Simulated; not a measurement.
# Ag2Er2O4, PBEsol: a self-consistent calculation at fixed positions

Program: an electronic-structure code (development build), plane waves with its own PAW datasets. The cell is a known structure type with other elements put in, then strained and with its atoms displaced. It was generated, and needn't be a real material.

## Input

Lengths are in Å, energies in eV and positions fractional. Keys for the starting density, mixing and convergence are left out.

```yaml
crystal:
  lattice:
    - [1.696898, 2.914734, 0.010785]
    - [-1.670338, 2.8994, 0.002227]
    - [0.032626, 0.028638, 12.853503]
  atoms:
    - { symbol: Ag, position: [0.338909, 0.339625, 0.259998] }
    - { symbol: Ag, position: [0.702195, 0.68289, 0.753316] }
    - { symbol: Er, position: [0.045477, 0.018907, 0.994661] }
    - { symbol: Er, position: [0.99373, 0.036362, 0.501209] }
    - { symbol: O, position: [0.338653, 0.338227, 0.078724] }
    - { symbol: O, position: [0.63637, 0.703757, 0.570539] }
    - { symbol: O, position: [0.369875, 0.3276, 0.428882] }
    - { symbol: O, position: [0.647269, 0.676546, 0.91243] }
kpoints:
  mp_grid: { grid: [6, 6, 2], shift: [0.5, 0.0, 0.0] }
magnetization:
  spin_polarized: false
scf:
  occupations: { method: fermi_dirac, width: 0.0411 }
  lower_state_search: "off"
hamiltonian:
  pseudopotentials: { kind: paw }
  xc: pbesol
basis:
  ecutwfc: 420
```

## Result

- Free energy: -41236.8140 eV per cell, -5154.6017 eV per atom (its zero depends on the PAW datasets)
- Energy extrapolated to zero smearing: -41236.7036 eV per cell
- Valence electrons: 106
- k-points at the start of the run: 36
- Spin: not polarised

Electrons near each atom are the smooth valence density's integral over a sphere (radii in Å: Ag 1.40, Er 1.40, O 0.95). The spheres may overlap, only waves up to 11 Å⁻¹ are summed, and the values aren't ionic charges.

| Atom | Electrons |
|---|---|
| Ag 1 | 17.87 |
| Ag 2 | 17.96 |
| Er 3 | 20.43 |
| Er 4 | 20.60 |
| O 5 | 5.64 |
| O 6 | 5.69 |
| O 7 | 5.71 |
| O 8 | 5.71 |

Long-wave Fourier components of the smooth valence density, as its integral over the cell times exp(-iG·r), in electrons:

| h k l | d, Å | Re | Im |
|---|---|---|---|
| 0 0 1 | 12.853 | -1.21 | 1.17 |
| 0 0 2 | 6.427 | 18.0 | 4.20 |
| 0 0 3 | 4.284 | -0.62 | 1.88 |
| 0 0 4 | 3.213 | 49.7 | -3.38 |
| 1 0 0 | 2.925 | 6.79 | -2.24 |
| 1 1 0 | 2.907 | 4.74 | -4.85 |
| 0 1 0 | 2.902 | 8.73 | -3.55 |
| 1 0 1 | 2.857 | -27.3 | -0.84 |
| 1 0 -1 | 2.848 | 28.8 | -7.17 |
| 1 1 1 | 2.838 | 25.5 | -7.76 |
| 1 1 -1 | 2.833 | -26.9 | -0.23 |
| 0 1 -1 | 2.832 | 28.1 | -0.34 |
| 0 1 1 | 2.830 | -28.4 | 4.61 |
| 1 0 2 | 2.669 | 29.7 | -5.60 |

This state isn't known to be the ground state.
